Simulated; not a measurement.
# Ni2InMn, PBE: a self-consistent calculation at fixed positions

Program: an electronic-structure code (development build), plane waves with its own PAW datasets. The cell is a crystal's, with a point defect. It was generated, and needn't be a real material.

## Input

Lengths are in Å, energies in eV and positions fractional. Keys for the starting density, mixing and convergence are left out.

```yaml
crystal:
  lattice:
    - [-0.00457, 2.981845, 2.990633]
    - [2.995607, -0.008667, 2.99473]
    - [2.988952, 2.979287, -0.002012]
  atoms:
    - { symbol: Ni, position: [0.52583, 0.496348, 0.510917] }
    - { symbol: In, position: [0.041704, 0.010439, 0.893854] }
    - { symbol: Mn, position: [0.254037, 0.259137, 0.187659] }
    - { symbol: Ni, position: [0.633516, 0.759072, 0.814823] }
kpoints:
  mp_grid: { grid: [5, 5, 5], shift: [0.0, 0.5, 0.5] }
magnetization:
  spin_polarized: false
scf:
  occupations: { method: fermi_dirac }
  lower_state_search: "off"
hamiltonian:
  pseudopotentials: { kind: paw }
  xc: pbe
basis:
  ecutwfc: 420
```

## Result

- Free energy: -21173.2967 eV per cell, -5293.3242 eV per atom (its zero depends on the PAW datasets)
- Energy extrapolated to zero smearing: -21173.1648 eV per cell
- Valence electrons: 64
- k-points at the start of the run: 63
- Spin: not polarised

Electrons near each atom are the smooth valence density's integral over a sphere (radii in Å: Ni 1.38, In 1.40, Mn 1.40). The spheres may overlap, only waves up to 11 Å⁻¹ are summed, and the values aren't ionic charges.

| Atom | Electrons |
|---|---|
| Ni 1 | 17.85 |
| In 2 | 12.16 |
| Mn 3 | 14.72 |
| Ni 4 | 18.15 |

Long-wave Fourier components of the smooth valence density, as its integral over the cell times exp(-iG·r), in electrons:

| h k l | d, Å | Re | Im |
|---|---|---|---|
| 0 1 0 | 3.461 | -5.83 | 2.33 |
| 1 0 0 | 3.455 | -16.1 | -0.37 |
| 0 0 1 | 3.451 | 2.29 | 9.12 |
| 1 1 1 | 3.448 | -5.76 | 2.57 |
| 0 1 1 | 2.994 | -2.19 | 6.36 |
| 1 1 0 | 2.994 | -0.37 | -12.0 |
| 1 0 1 | 2.985 | -2.45 | -8.26 |
| 1 -1 0 | 2.118 | 31.3 | 5.02 |
| 1 2 1 | 2.118 | 34.1 | 3.63 |
| 1 0 -1 | 2.116 | 25.7 | 1.63 |
| 0 1 -1 | 2.116 | 32.1 | -2.08 |
| 2 1 1 | 2.112 | 28.7 | 7.84 |
| 1 1 2 | 2.110 | 30.0 | 4.86 |
| 0 2 1 | 1.808 | -12.7 | 0.46 |

This state isn't known to be the ground state.
